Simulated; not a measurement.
# As2CaZn2, a composed functional: a self-consistent calculation at fixed positions

Program: an electronic-structure code (development build), plane waves with its own PAW datasets. The cell matches entry 7221219 of the Crystallography Open Database, at 1.006 times its volume per atom.

## Input

Lengths are in Å, energies in eV and positions fractional. Keys for the starting density, mixing and convergence are left out.

```yaml
crystal:
  lattice:
    - [4.170916, 0.0, 0.0]
    - [-2.085458, 3.612121, 0.0]
    - [0.0, 0.0, 7.025017]
  atoms:
    - { symbol: As, position: [0.3333, 0.6667, 0.2583] }
    - { symbol: As, position: [0.6667, 0.3333, 0.7417] }
    - { symbol: Ca, position: [0.0, 0.0, 0.0] }
    - { symbol: Zn, position: [0.3333, 0.6667, 0.6303] }
    - { symbol: Zn, position: [0.6667, 0.3333, 0.3697] }
kpoints:
  mp_grid: { grid: [3, 3, 2], shift: [0, 0, 0] }
magnetization:
  spin_polarized: false
scf:
  occupations: { method: fermi_dirac, width: 0.0313 }
hamiltonian:
  pseudopotentials: { kind: paw }
  xc:
    exchange: pbe
    correlation: pbe
    exx: { coeff: 0.208, omega: 0.289 }
basis:
  ecutwfc: 420
```

## Result

The hybrid ran on the mesh above. Its free energy and density were then corrected to a 5×5×3 mesh, by adding the change that a PBE run showed between the two meshes.

- Free energy: -18173.1996 eV per cell, -3634.6399 eV per atom (its zero depends on the PAW datasets)
- Valence electrons: 64
- k-points at the start of the run: 8
- Spin: not polarised

Electrons near each atom are the smooth valence density's integral over a sphere (radii in Å: As 1.40, Ca 1.40, Zn 1.40). The spheres may overlap, only waves up to 11 Å⁻¹ are summed, and the values aren't ionic charges.

| Atom | Electrons |
|---|---|
| As 1 | 14.30 |
| As 2 | 14.30 |
| Ca 3 | 8.40 |
| Zn 4 | 11.28 |
| Zn 5 | 11.28 |

Long-wave Fourier components of the smooth valence density, as its integral over the cell times exp(-iG·r), in electrons:

| h k l | d, Å | Re | Im |
|---|---|---|---|
| 0 0 1 | 7.025 | -7.90 | 0.00 |
| 0 1 0 | 3.612 | -14.1 | 0.00 |
| 1 0 0 | 3.612 | -14.1 | 0.00 |
| 1 -1 0 | 3.612 | -14.1 | 0.00 |
| 0 0 2 | 3.513 | -17.1 | 0.00 |
| 0 1 1 | 3.212 | 19.6 | 0.00 |
| 0 1 -1 | 3.212 | 5.14 | 0.00 |
| 1 0 1 | 3.212 | 5.14 | 0.00 |
| 1 0 -1 | 3.212 | 19.6 | 0.00 |
| 1 -1 1 | 3.212 | 19.6 | 0.00 |
| 1 -1 -1 | 3.212 | 5.15 | 0.00 |
| 0 1 2 | 2.518 | 25.6 | 0.00 |
| 0 1 -2 | 2.518 | 2.52 | 0.00 |
| 1 0 2 | 2.518 | 2.52 | 0.00 |

This state isn't known to be the ground state.
